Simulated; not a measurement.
# Zn2Fe4O8, PBE: a self-consistent calculation at fixed positions

Program: an electronic-structure code (development build), plane waves with its own PAW datasets. The cell is a slab in vacuum. It was generated, and needn't be a real material.

## Input

Lengths are in Å, energies in eV and positions fractional. Keys for the starting density, mixing and convergence are left out.

```yaml
crystal:
  lattice:
    - [6.062414, 0.0, 0.0]
    - [2.987583, -5.271024, 0.0]
    - [0.0, 0.0, 15.576258]
  atoms:
    - { symbol: Zn, position: [0.19185, 0.263764, 0.210142] }
    - { symbol: Zn, position: [0.543387, 0.58593, 0.301384] }
    - { symbol: Fe, position: [0.710333, 0.72822, 0.098046] }
    - { symbol: Fe, position: [0.838166, 0.908838, 0.252669] }
    - { symbol: Fe, position: [0.241259, 0.752719, 0.091687] }
    - { symbol: Fe, position: [0.712857, 0.260918, 0.099004] }
    - { symbol: O, position: [0.393925, 0.389113, 0.025637] }
    - { symbol: O, position: [0.873216, 0.881539, 0.020568] }
    - { symbol: O, position: [0.896001, 0.395355, 0.022291] }
    - { symbol: O, position: [0.030275, 0.610642, 0.175294] }
    - { symbol: O, position: [0.566315, 0.600324, 0.174615] }
    - { symbol: O, position: [0.011187, 0.108038, 0.172126] }
    - { symbol: O, position: [0.38875, 0.928944, 0.015317] }
    - { symbol: O, position: [0.575795, 0.115972, 0.167244] }
kpoints:
  mp_grid: { grid: [4, 4, 1], shift: [0.0, 0.0, 0.0] }
magnetization:
  spin_polarized: false
scf:
  occupations: { method: fermi_dirac }
  lower_state_search: "off"
hamiltonian:
  pseudopotentials: { kind: paw }
  xc: pbe
basis:
  ecutwfc: 420
```

## Result

- Free energy: -29080.6567 eV per cell, -2077.1898 eV per atom (its zero depends on the PAW datasets)
- Energy extrapolated to zero smearing: -29080.2437 eV per cell
- Valence electrons: 136
- k-points at the start of the run: 10
- Spin: not polarised

Electrons near each atom are the smooth valence density's integral over a sphere (radii in Å: Zn 1.40, Fe 1.40, O 0.95). The spheres may overlap, only waves up to 11 Å⁻¹ are summed, and the values aren't ionic charges.

| Atom | Electrons |
|---|---|
| Zn 1 | 11.55 |
| Zn 2 | 11.01 |
| Fe 3 | 15.85 |
| Fe 4 | 15.33 |
| Fe 5 | 15.26 |
| Fe 6 | 16.12 |
| O 7 | 5.30 |
| O 8 | 5.35 |
| O 9 | 5.31 |
| O 10 | 5.59 |
| O 11 | 5.63 |
| O 12 | 5.60 |
| O 13 | 5.29 |
| O 14 | 5.61 |

Long-wave Fourier components of the smooth valence density, as the integral over the cell of the density times exp(-iG·r), in electrons:

| h k l | d, Å | Re | Im |
|---|---|---|---|
| 0 0 1 | 15.576 | 72.6 | -89.0 |
| 0 0 2 | 7.788 | -8.38 | -65.1 |
| 1 0 0 | 5.274 | -4.22 | 21.9 |
| 0 1 0 | 5.271 | -0.57 | 15.4 |
| 1 1 0 | 5.237 | 10.7 | 2.53 |
| 0 0 3 | 5.192 | -9.63 | -18.9 |
| 1 0 1 | 4.995 | 15.4 | 9.75 |
| 1 0 -1 | 4.995 | -16.9 | 7.63 |
| 0 1 1 | 4.993 | 10.4 | 5.80 |
| 0 1 -1 | 4.993 | -8.68 | 6.27 |
| 1 1 1 | 4.964 | 9.31 | -5.37 |
| 1 1 -1 | 4.964 | 2.11 | 6.53 |
| 1 0 2 | 4.367 | 3.31 | -6.36 |
| 1 0 -2 | 4.367 | -14.0 | -1.26 |

This state isn't known to be the ground state. Spin polarisation was switched off, and a magnetic state may lie much lower.
